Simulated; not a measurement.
# Ag2Se4Al2, PBE: a self-consistent calculation at fixed positions

Program: an electronic-structure code (development build), plane waves with its own PAW datasets. The cell is strained, with displaced atoms. It was generated, and needn't be a real material.

## Input

Lengths are in Å, energies in eV and positions fractional. Keys for the starting density, mixing and convergence are left out.

```yaml
crystal:
  lattice:
    - [-0.040615, 6.129618, 0.2624]
    - [6.036861, -0.040615, 0.112657]
    - [2.896455, 2.807698, -5.000662]
  atoms:
    - { symbol: Ag, position: [0.003511, 0.992879, 0.996621] }
    - { symbol: Ag, position: [0.757431, 0.258212, 0.504273] }
    - { symbol: Se, position: [0.372276, 0.389831, 0.742682] }
    - { symbol: Se, position: [0.610268, 0.12106, 0.241855] }
    - { symbol: Se, position: [0.865823, 0.851514, 0.757859] }
    - { symbol: Se, position: [0.156661, 0.629761, 0.252153] }
    - { symbol: Al, position: [0.5043, 0.499103, 0.010249] }
    - { symbol: Al, position: [0.250108, 0.749407, 0.488256] }
kpoints:
  mp_grid: { grid: [4, 4, 4], shift: [0.5, 0.5, 0.0] }
magnetization:
  spin_polarized: false
scf:
  occupations: { method: fermi_dirac }
  lower_state_search: "off"
hamiltonian:
  pseudopotentials: { kind: paw }
  xc: pbe
basis:
  ecutwfc: 420
```

## Result

- Free energy: -38136.5638 eV per cell, -4767.0705 eV per atom (its zero depends on the PAW datasets)
- Energy extrapolated to zero smearing: -38136.5637 eV per cell
- Valence electrons: 108
- k-points at the start of the run: 32
- Spin: not polarised

Electrons near each atom are the smooth valence density's integral over a sphere (radii in Å: Ag 1.40, Se 1.40, Al 1.40). The spheres may overlap, only waves up to 11 Å⁻¹ are summed, and the values aren't ionic charges.

| Atom | Electrons |
|---|---|
| Ag 1 | 18.17 |
| Ag 2 | 18.10 |
| Se 3 | 15.15 |
| Se 4 | 15.15 |
| Se 5 | 15.19 |
| Se 6 | 15.28 |
| Al 7 | 2.14 |
| Al 8 | 2.28 |

Long-wave Fourier components of the smooth valence density, as the integral over the cell of the density times exp(-iG·r), in electrons:

| h k l | d, Å | Re | Im |
|---|---|---|---|
| 1 0 0 | 5.478 | 12.2 | 12.2 |
| 0 1 0 | 5.302 | 12.0 | -11.2 |
| 0 0 1 | 5.170 | 0.56 | 0.57 |
| 0 1 1 | 5.124 | 15.9 | 13.2 |
| 1 0 1 | 5.068 | 10.6 | -10.4 |
| 1 -1 0 | 4.328 | 0.02 | 0.44 |
| 1 1 1 | 4.259 | -0.31 | -0.20 |
| 1 1 0 | 3.442 | 28.8 | 45.7 |
| 1 -1 -1 | 3.377 | 27.3 | -47.5 |
| 1 -1 1 | 3.263 | 28.5 | 44.4 |
| 1 1 2 | 3.152 | 28.0 | -45.3 |
| 1 0 -1 | 3.123 | 15.0 | -13.9 |
| 2 0 1 | 3.055 | -16.4 | -1.61 |
| 0 1 -1 | 3.045 | 15.2 | 15.2 |

This state isn't known to be the ground state.
